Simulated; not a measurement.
# Re8, r2SCAN: a self-consistent calculation at fixed positions

Program: an electronic-structure code (development build), plane waves with its own PAW datasets. The cell is disordered. It was generated, and needn't be a real material.

## Input

Lengths are in Å, energies in eV and positions fractional. Keys for the starting density, mixing and convergence are left out.

```yaml
crystal:
  lattice:
    - [6.246326, 0.933834, 0.781378]
    - [-0.507861, 4.448987, -0.266517]
    - [-0.060628, -0.211329, 4.575068]
  atoms:
    - { symbol: Re, position: [0.114301, 0.490073, 0.298764] }
    - { symbol: Re, position: [0.34913, 0.572942, 0.721173] }
    - { symbol: Re, position: [0.462751, 0.179317, 0.203259] }
    - { symbol: Re, position: [0.714331, 0.662623, 0.41536] }
    - { symbol: Re, position: [0.138861, 0.0172, 0.567049] }
    - { symbol: Re, position: [0.864646, 0.084409, 0.125823] }
    - { symbol: Re, position: [0.661979, 0.193021, 0.688076] }
    - { symbol: Re, position: [0.940438, 0.567977, 0.831856] }
kpoints:
  mp_grid: { grid: [3, 4, 4], shift: [0.0, 0.0, 0.5] }
magnetization:
  spin_polarized: false
scf:
  occupations: { method: fermi_dirac, width: 0.0964 }
  lower_state_search: "off"
hamiltonian:
  pseudopotentials: { kind: paw }
  xc: r2scan
basis:
  ecutwfc: 500
```

## Result

- Free energy: -87040.1457 eV per cell, -10880.0182 eV per atom (its zero depends on the PAW datasets)
- Energy extrapolated to zero smearing: -87040.0338 eV per cell
- Valence electrons: 120
- k-points at the start of the run: 24
- Spin: not polarised

Electrons near each atom are the smooth valence density's integral over a sphere (radii in Å: Re 1.40). The spheres may overlap, only waves up to 11 Å⁻¹ are summed, and the values aren't ionic charges.

| Atom | Electrons |
|---|---|
| Re 1 | 14.27 |
| Re 2 | 13.86 |
| Re 3 | 13.83 |
| Re 4 | 14.04 |
| Re 5 | 13.88 |
| Re 6 | 14.13 |
| Re 7 | 14.16 |
| Re 8 | 14.25 |

Long-wave Fourier components of the smooth valence density, as its integral over the cell times exp(-iG·r), in electrons:

| h k l | d, Å | Re | Im |
|---|---|---|---|
| 1 0 0 | 6.325 | 8.84 | 6.16 |
| 0 0 1 | 4.530 | -13.1 | 0.68 |
| 0 1 0 | 4.458 | -7.80 | -9.07 |
| 1 0 1 | 3.884 | 5.22 | 4.13 |
| 1 1 0 | 3.712 | -1.32 | 14.9 |
| 1 -1 0 | 3.580 | -5.59 | -2.26 |
| 1 0 -1 | 3.510 | 1.41 | 6.30 |
| 0 1 -1 | 3.362 | 8.28 | -0.05 |
| 2 0 0 | 3.163 | -1.89 | -2.10 |
| 1 -1 1 | 3.033 | -6.58 | -1.30 |
| 0 1 1 | 3.020 | -4.79 | -12.6 |
| 1 1 -1 | 2.909 | -2.69 | -4.46 |
| 1 1 1 | 2.834 | 1.93 | 23.9 |
| 2 0 1 | 2.733 | 9.88 | 17.0 |

This state isn't known to be the ground state.
